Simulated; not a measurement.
# Zr2, a composed functional: a self-consistent calculation at fixed positions

Program: an electronic-structure code (development build), plane waves with its own PAW datasets. The cell matches entry 9008523 of the Crystallography Open Database, at 0.995 times its volume per atom.

## Input

Lengths are in Å, energies in eV and positions fractional. Keys for the starting density, mixing and convergence are left out.

```yaml
crystal:
  lattice:
    - [3.22669876, 0.0, 0.0]
    - [-1.61334938, 2.794399, 0.0]
    - [0.0, 0.0, 5.13855771]
  atoms:
    - { symbol: Zr, position: [0.33333, 0.66667, 0.25] }
    - { symbol: Zr, position: [0.66666, 0.33333, 0.75] }
kpoints:
  mp_grid: { grid: [6, 6, 4], shift: [0.0, 0.0, 0.5] }
magnetization:
  spin_polarized: false
scf:
  occupations: { method: fermi_dirac }
  lower_state_search: "off"
hamiltonian:
  pseudopotentials: { kind: paw }
  xc: { exchange: { slater: 0.3, pbe: 0.7 }, correlation: pbe }
basis:
  ecutwfc: 420
```

## Result

- Free energy: -8277.1094 eV per cell, -4138.5547 eV per atom (its zero depends on the PAW datasets)
- Energy extrapolated to zero smearing: -8277.0671 eV per cell
- Valence electrons: 24
- k-points at the start of the run: 14
- Spin: not polarised

Electrons near each atom are the smooth valence density's integral over a sphere (radii in Å: Zr 1.40). The spheres may overlap, only waves up to 11 Å⁻¹ are summed, and the values aren't ionic charges.

| Atom | Electrons |
|---|---|
| Zr 1 | 10.05 |
| Zr 2 | 10.05 |

Long-wave Fourier components of the smooth valence density, as its integral over the cell times exp(-iG·r), in electrons:

| h k l | d, Å | Re | Im |
|---|---|---|---|
| 0 1 0 | 2.794 | -5.41 | 0.00 |
| 1 0 0 | 2.794 | -5.41 | 0.00 |
| 1 -1 0 | 2.794 | -5.41 | 0.00 |
| 0 0 2 | 2.569 | -9.60 | 0.00 |
| 1 0 1 | 2.455 | -7.73 | 0.00 |
| 1 0 -1 | 2.455 | 7.73 | 0.00 |
| 0 1 1 | 2.455 | 7.73 | 0.00 |
| 0 1 -1 | 2.455 | -7.73 | 0.00 |
| 1 -1 1 | 2.455 | 7.73 | 0.00 |
| 1 -1 -1 | 2.455 | -7.73 | 0.00 |
| 0 1 2 | 1.891 | 2.91 | 0.00 |
| 0 1 -2 | 1.891 | 2.91 | 0.00 |
| 1 0 2 | 1.891 | 2.91 | 0.00 |
| 1 0 -2 | 1.891 | 2.91 | 0.00 |

This state isn't known to be the ground state.
